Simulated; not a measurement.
# Na2N2O6, a composed functional: a self-consistent calculation at fixed positions

Program: an electronic-structure code (development build), plane waves with its own PAW datasets. The cell matches entry 9007564 of the Crystallography Open Database, at 0.973 times its volume per atom.

## Input

Lengths are in Å, energies in eV and positions fractional. Keys for the starting density, mixing and convergence are left out.

```yaml
crystal:
  lattice:
    - [2.51676801, 1.45305569, 5.69191936]
    - [-2.51676801, 1.45305569, 5.69191936]
    - [0.0, -2.90611138, 5.69191936]
  atoms:
    - { symbol: Na, position: [0.0, 0.0, 0.0] }
    - { symbol: Na, position: [0.5, 0.5, 0.5] }
    - { symbol: "N", position: [0.25, 0.25, 0.25] }
    - { symbol: "N", position: [0.75, 0.75, 0.75] }
    - { symbol: O, position: [0.4965, 0.0035, 0.25] }
    - { symbol: O, position: [0.25, 0.4965, 0.0035] }
    - { symbol: O, position: [0.0035, 0.25, 0.4965] }
    - { symbol: O, position: [0.5035, 0.9965, 0.75] }
    - { symbol: O, position: [0.75, 0.5035, 0.9965] }
    - { symbol: O, position: [0.9965, 0.75, 0.5035] }
kpoints:
  mp_grid: { grid: [4, 4, 4], shift: [0.0, 0.0, 0.0] }
magnetization:
  spin_polarized: false
scf:
  occupations: { method: methfessel_paxton, width: 0.0146 }
  lower_state_search: "off"
hamiltonian:
  pseudopotentials: { kind: paw }
  xc:
    exchange: { pbe: { weight: 1.0, kappa: 0.527, mu: 0.1504 } }
    correlation: lda
basis:
  ecutwfc: 420
```

## Result

- Free energy: -7153.8192 eV per cell, -715.3819 eV per atom (its zero depends on the PAW datasets)
- Energy extrapolated to zero smearing: -7153.8192 eV per cell
- Valence electrons: 64
- k-points at the start of the run: 13
- Spin: not polarised

Electrons near each atom are the smooth valence density's integral over a sphere (radii in Å: Na 1.40, N 1.02, O 0.95). The spheres may overlap, only waves up to 11 Å⁻¹ are summed, and the values aren't ionic charges.

| Atom | Electrons |
|---|---|
| Na 1 | 8.34 |
| Na 2 | 8.34 |
| N 3 | 6.87 |
| N 4 | 6.87 |
| O 5 | 6.02 |
| O 6 | 6.02 |
| O 7 | 6.02 |
| O 8 | 6.02 |
| O 9 | 6.02 |
| O 10 | 6.02 |

Long-wave Fourier components of the smooth valence density, as its integral over the cell times exp(-iG·r), in electrons:

| h k l | d, Å | Re | Im |
|---|---|---|---|
| 1 1 0 | 3.882 | -2.80 | 0.00 |
| 0 1 1 | 3.882 | -2.80 | 0.00 |
| 1 0 1 | 3.882 | -2.80 | 0.00 |
| 1 2 1 | 3.050 | 28.6 | 0.00 |
| 1 1 2 | 3.050 | 28.6 | 0.00 |
| 2 1 1 | 3.050 | 28.6 | 0.00 |
| 2 2 2 | 2.846 | -18.4 | 0.00 |
| 0 1 -1 | 2.517 | 9.64 | 0.00 |
| 1 0 -1 | 2.517 | 9.64 | 0.00 |
| 1 -1 0 | 2.517 | 9.64 | 0.00 |
| 1 2 0 | 2.302 | -13.9 | 0.00 |
| 0 1 2 | 2.302 | -13.9 | 0.00 |
| 0 2 1 | 2.302 | 13.9 | 0.00 |
| 1 0 2 | 2.302 | 13.9 | 0.00 |

This state isn't known to be the ground state.
